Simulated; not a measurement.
# Pu2O4, r2SCAN +U: a self-consistent calculation at fixed positions

Program: an electronic-structure code (development build), plane waves with its own PAW datasets. The cell is a known structure type with other elements put in, at an estimated volume. It was generated, and needn't be a real material.

## Input

Lengths are in Å, energies in eV and positions fractional. Keys for the starting density, mixing and convergence are left out.

```yaml
crystal:
  lattice:
    - [2.73968531, 2.73968531, 0.0]
    - [-2.73968531, 2.73968531, 0.0]
    - [0.0, 0.0, 5.47937062]
  atoms:
    - { symbol: Pu, position: [0.0, 0.0, 0.0], spin: 4.0 }
    - { symbol: Pu, position: [0.5, 0.5, 0.5], spin: 4.0 }
    - { symbol: O, position: [0.5, 0.0, 0.25] }
    - { symbol: O, position: [0.0, 0.5, 0.75] }
    - { symbol: O, position: [0.5, 0.0, 0.75] }
    - { symbol: O, position: [0.0, 0.5, 0.25] }
kpoints:
  mp_grid: { grid: [5, 5, 4], shift: [0.0, 0.0, 0.5] }
magnetization:
  spin_polarized: true
scf:
  occupations: { method: fermi_dirac }
hamiltonian:
  pseudopotentials: { kind: paw }
  xc: r2scan
  hubbard:
    projectors: all-electron-ortho-atomic
    sites: [{ species: Pu, l: f, u_eff: 2.43 }]
basis:
  ecutwfc: 500
```

## Result

- Free energy: -32440.6257 eV per cell, -5406.7709 eV per atom (its zero depends on the PAW datasets)
- Energy extrapolated to zero smearing: -32440.6257 eV per cell
- Valence electrons: 56
- k-points at the start of the run: 50 (the crystal's symmetry wasn't imposed)
- Spin: collinear
- Total spin moment of the cell: about 8.0 μB

Electrons near each atom are the smooth valence density's integral over a sphere (radii in Å: Pu 1.40, O 0.95). The spheres may overlap, only waves up to 11 Å⁻¹ are summed, and the values aren't ionic charges. The spin moments are the program's own, from other spheres that don't overlap.

| Atom | Electrons | Spin moment, μB |
|---|---|---|
| Pu 1 | 13.06 | 3.70 |
| Pu 2 | 13.06 | 3.70 |
| O 3 | 5.75 | -0.03 |
| O 4 | 5.74 | -0.04 |
| O 5 | 5.75 | -0.03 |
| O 6 | 5.74 | -0.04 |

Long-wave Fourier components of the smooth valence density, as the integral over the cell of the density times exp(-iG·r), in electrons:

| h k l | d, Å | Re | Im |
|---|---|---|---|
| 0 1 1 | 3.163 | 15.7 | 0.00 |
| 0 1 -1 | 3.163 | 15.7 | 0.00 |
| 1 0 1 | 3.163 | 15.7 | 0.00 |
| 1 0 -1 | 3.163 | 15.7 | 0.00 |
| 0 0 2 | 2.740 | -4.32 | 0.00 |
| 1 1 0 | 2.740 | -4.32 | 0.00 |
| 1 -1 0 | 2.740 | -4.32 | 0.00 |
| 0 2 0 | 1.937 | 17.9 | 0.00 |
| 1 1 2 | 1.937 | 17.9 | 0.00 |
| 1 1 -2 | 1.937 | 17.9 | 0.00 |
| 1 -1 2 | 1.937 | 17.9 | 0.00 |
| 1 -1 -2 | 1.937 | 17.9 | 0.00 |
| 2 0 0 | 1.937 | 17.9 | 0.00 |
| 0 2 1 | 1.827 | -0.03 | 0.00 |

This state isn't known to be the ground state. An open f shell has many self-consistent states, and a run often ends in a higher one.
